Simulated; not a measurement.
# AuCrS2, HSE06: a self-consistent calculation at fixed positions

Program: an electronic-structure code (development build), plane waves with its own PAW datasets. The cell matches entry 1510099 of the Crystallography Open Database, at 0.970 times its volume per atom.

## Input

Lengths are in Å, energies in eV and positions fractional. Keys for the starting density, mixing and convergence are left out.

```yaml
crystal:
  lattice:
    - [1.72357777, 0.9951047, 7.08212626]
    - [-1.72357777, 0.9951047, 7.08212626]
    - [0.0, -1.9902193, 7.08212626]
  atoms:
    - { symbol: Au, position: [0.8327, 0.8328, 0.8327], spin: 0.0 }
    - { symbol: Cr, position: [0.3333, 0.3333, 0.3333], spin: 3.0 }
    - { symbol: S, position: [0.9403, 0.9404, 0.9403], spin: 0.0 }
    - { symbol: S, position: [0.7253, 0.7254, 0.7253], spin: 0.0 }
kpoints:
  mp_grid: { grid: [4, 4, 4], shift: [0, 0, 0] }
magnetization:
  spin_polarized: true
scf:
  occupations: { method: fermi_dirac, width: 0.059 }
hamiltonian:
  pseudopotentials: { kind: paw }
  xc: hse06
basis:
  ecutwfc: 420
```

## Result

The hybrid ran on the mesh above. Its free energy and density were then corrected to a 6×6×6 mesh, by adding the change that a PBE run showed between the two meshes.

- Free energy: -18336.9372 eV per cell, -4584.2343 eV per atom (its zero depends on the PAW datasets)
- Valence electrons: 45
- k-points at the start of the run: 24
- Spin: collinear
- Total spin moment of the cell: about 3.0 μB

Electrons near each atom are the smooth valence density's integral over a sphere (radii in Å: Au 1.40, Cr 1.40, S 1.32). The spheres may overlap, only waves up to 11 Å⁻¹ are summed, and the values aren't ionic charges. The spin moments are the program's own, from other spheres that don't overlap.

| Atom | Electrons | Spin moment, μB |
|---|---|---|
| Au 1 | 17.95 | -0.01 |
| Cr 2 | 13.61 | 2.75 |
| S 3 | 5.64 | -0.06 |
| S 4 | 5.66 | -0.06 |

Long-wave Fourier components of the smooth valence density, as its integral over the cell times exp(-iG·r), in electrons:

| h k l | d, Å | Re | Im |
|---|---|---|---|
| 1 1 1 | 7.082 | 0.07 | -0.14 |
| 2 2 2 | 3.541 | 19.6 | 0.24 |
| 0 0 1 | 2.956 | 3.09 | 5.46 |
| 1 0 0 | 2.956 | 3.09 | 5.46 |
| 0 1 0 | 2.956 | 3.10 | 5.46 |
| 1 0 1 | 2.874 | -10.8 | 18.4 |
| 1 1 0 | 2.874 | -10.8 | 18.5 |
| 0 1 1 | 2.874 | -10.8 | 18.5 |
| 1 1 2 | 2.602 | -7.40 | -13.1 |
| 2 1 1 | 2.602 | -7.40 | -13.1 |
| 1 2 1 | 2.602 | -7.41 | -13.1 |
| 2 1 2 | 2.443 | -0.78 | 1.60 |
| 2 2 1 | 2.443 | -0.79 | 1.60 |
| 1 2 2 | 2.443 | -0.79 | 1.60 |

This state isn't known to be the ground state. A hybrid can settle in a wrong state on a partly filled d or f shell, so these values are doubtful.
